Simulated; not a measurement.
# Cu2Na2Te2, PBE: a self-consistent calculation at fixed positions

Program: an electronic-structure code (development build), plane waves with its own PAW datasets. The cell is strained, with displaced atoms. It was generated, and needn't be a real material.

## Input

Lengths are in Å, energies in eV and positions fractional. Keys for the starting density, mixing and convergence are left out.

```yaml
crystal:
  lattice:
    - [4.321963, 0.057204, -0.083495]
    - [0.057204, 4.614679, 0.057248]
    - [-0.135537, 0.09293, 7.11851]
  atoms:
    - { symbol: Cu, position: [0.701487, 0.24452, 0.479337] }
    - { symbol: Cu, position: [0.205369, 0.766749, 0.467941] }
    - { symbol: Na, position: [0.289946, 0.165072, 0.165285] }
    - { symbol: Na, position: [0.739813, 0.779937, 0.799145] }
    - { symbol: Te, position: [0.239752, 0.277806, 0.760293] }
    - { symbol: Te, position: [0.751582, 0.745356, 0.285961] }
kpoints:
  mp_grid: { grid: [4, 4, 3], shift: [0.0, 0.5, 0.0] }
magnetization:
  spin_polarized: false
scf:
  occupations: { method: fermi_dirac, width: 0.0154 }
  lower_state_search: "off"
hamiltonian:
  pseudopotentials: { kind: paw }
  xc: pbe
basis:
  ecutwfc: 420
```

## Result

- Free energy: -30185.1518 eV per cell, -5030.8586 eV per atom (its zero depends on the PAW datasets)
- Energy extrapolated to zero smearing: -30185.1518 eV per cell
- Valence electrons: 88
- k-points at the start of the run: 24
- Spin: not polarised

Electrons near each atom are the smooth valence density's integral over a sphere (radii in Å: Cu 1.40, Na 1.40, Te 1.40). The spheres may overlap, only waves up to 11 Å⁻¹ are summed, and the values aren't ionic charges.

| Atom | Electrons |
|---|---|
| Cu 1 | 18.30 |
| Cu 2 | 18.50 |
| Na 3 | 8.35 |
| Na 4 | 8.28 |
| Te 5 | 14.14 |
| Te 6 | 14.30 |

Long-wave Fourier components of the smooth valence density, as the integral over the cell of the density times exp(-iG·r), in electrons:

| h k l | d, Å | Re | Im |
|---|---|---|---|
| 0 0 1 | 7.113 | -31.0 | -4.76 |
| 0 1 0 | 4.612 | 5.14 | 0.96 |
| 1 0 0 | 4.319 | -1.84 | 0.08 |
| 0 1 1 | 3.917 | 11.4 | -8.04 |
| 0 1 -1 | 3.824 | -11.1 | -0.02 |
| 1 0 -1 | 3.757 | -8.70 | -6.12 |
| 1 0 1 | 3.629 | 7.07 | -3.12 |
| 0 0 2 | 3.556 | -0.24 | 14.2 |
| 1 1 0 | 3.195 | -4.21 | 7.48 |
| 1 -1 0 | 3.112 | 2.39 | -10.7 |
| 1 1 -1 | 2.926 | -28.7 | -2.28 |
| 1 1 1 | 2.903 | -33.4 | -13.3 |
| 1 -1 -1 | 2.900 | 39.2 | 1.01 |
| 0 1 2 | 2.853 | -12.2 | -4.36 |

This state isn't known to be the ground state.
